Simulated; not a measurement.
# Na, PBE: a self-consistent calculation at fixed positions

Program: an electronic-structure code (development build), plane waves with its own PAW datasets. The cell is a known structure type with other elements put in, at an estimated volume. It was generated, and needn't be a real material.

## Input

Lengths are in Å, energies in eV and positions fractional. Keys for the starting density, mixing and convergence are left out.

```yaml
crystal:
  lattice:
    - [0.0, 2.132822, 2.132822]
    - [2.132822, 0.0, 2.132822]
    - [2.132822, 2.132822, 0.0]
  atoms:
    - { symbol: Na, position: [0.0, 0.0, 0.0] }
kpoints:
  mp_grid: { grid: [7, 7, 7], shift: [0.0, 0.0, 0.0] }
magnetization:
  spin_polarized: false
scf:
  occupations: { method: fermi_dirac }
  lower_state_search: "off"
hamiltonian:
  pseudopotentials: { kind: paw }
  xc: pbe
basis:
  ecutwfc: 420
```

## Result

- Free energy: -1485.8963 eV per cell, -1485.8963 eV per atom (its zero depends on the PAW datasets)
- Energy extrapolated to zero smearing: -1485.8941 eV per cell
- Valence electrons: 9
- k-points at the start of the run: 20
- Spin: not polarised

Electrons near each atom are the smooth valence density's integral over a sphere (radii in Å: Na 1.40). The spheres may overlap, only waves up to 11 Å⁻¹ are summed, and the values aren't ionic charges.

| Atom | Electrons |
|---|---|
| Na 1 | 8.47 |

Long-wave Fourier components of the smooth valence density, as its integral over the cell times exp(-iG·r), in electrons:

| h k l | d, Å | Re | Im |
|---|---|---|---|
| 0 0 1 | 2.463 | 6.04 | 0.00 |
| 0 1 0 | 2.463 | 6.04 | 0.00 |
| 1 0 0 | 2.463 | 6.04 | 0.00 |
| 1 1 1 | 2.463 | 6.04 | 0.00 |
| 0 1 1 | 2.133 | 5.57 | 0.00 |
| 1 0 1 | 2.133 | 5.57 | 0.00 |
| 1 1 0 | 2.133 | 5.57 | 0.00 |
| 0 1 -1 | 1.508 | 4.02 | 0.00 |
| 1 0 -1 | 1.508 | 4.02 | 0.00 |
| 1 1 2 | 1.508 | 4.02 | 0.00 |
| 1 2 1 | 1.508 | 4.02 | 0.00 |
| 1 -1 0 | 1.508 | 4.02 | 0.00 |
| 2 1 1 | 1.508 | 4.02 | 0.00 |
| 0 1 2 | 1.286 | 3.15 | 0.00 |

This state isn't known to be the ground state.
